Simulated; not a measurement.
# OH2, r2SCAN: a self-consistent calculation at fixed positions

Program: an electronic-structure code (development build), plane waves with its own PAW datasets. The system is an isolated atom, molecule or cluster in a periodic box.

## Input

Lengths are in Å, energies in eV and positions fractional. Keys for the starting density, mixing and convergence are left out.

```yaml
crystal:
  lattice:
    - [10.294015, 0.0, 0.0]
    - [0.0, 10.784737, 0.0]
    - [0.0, 0.0, 10.506694]
  atoms:
    - { symbol: O, position: [0.535471451, 0.484735085, 0.48188826] }
    - { symbol: H, position: [0.464528549, 0.443391791, 0.455125427] }
    - { symbol: H, position: [0.516103352, 0.556608209, 0.544874573] }
kpoints:
  mp_grid: { grid: [1, 1, 1], shift: [0.0, 0.0, 0.0] }
magnetization:
  spin_polarized: false
scf:
  occupations: { method: fermi_dirac }
  lower_state_search: "off"
hamiltonian:
  pseudopotentials: { kind: paw }
  xc: r2scan
basis:
  ecutwfc: 500
```

## Result

- Free energy: -600.0594 eV per cell, -200.0198 eV per atom (its zero depends on the PAW datasets)
- Energy extrapolated to zero smearing: -600.0594 eV per cell
- Valence electrons: 8
- k-points at the start of the run: 1
- Spin: not polarised

Electrons near each atom are the smooth valence density's integral over a sphere (radii in Å: O 0.95, H 0.66). The spheres may overlap, only waves up to 11 Å⁻¹ are summed, and the values aren't ionic charges.

| Atom | Electrons |
|---|---|
| O 1 | 5.98 |
| H 2 | 1.24 |
| H 3 | 0.88 |

Long-wave Fourier components of the smooth valence density, as its integral over the cell times exp(-iG·r), in electrons:

| h k l | d, Å | Re | Im |
|---|---|---|---|
| 0 1 0 | 10.785 | -7.65 | -0.61 |
| 0 0 1 | 10.507 | -7.65 | -0.73 |
| 1 0 0 | 10.294 | -7.55 | 1.35 |
| 0 1 1 | 7.526 | 7.18 | 1.30 |
| 0 1 -1 | 7.526 | 7.47 | -0.11 |
| 1 1 0 | 7.446 | 7.31 | -0.73 |
| 1 -1 0 | 7.446 | 7.15 | -1.88 |
| 1 0 1 | 7.353 | 7.34 | -0.61 |
| 1 0 -1 | 7.353 | 7.11 | -1.98 |
| 1 1 1 | 6.075 | -6.98 | 0.03 |
| 1 1 -1 | 6.075 | -7.03 | 1.37 |
| 1 -1 1 | 6.075 | -7.09 | 1.15 |
| 1 -1 -1 | 6.075 | -6.60 | 2.47 |
| 0 2 0 | 5.392 | 6.73 | 1.12 |

This state isn't known to be the ground state.
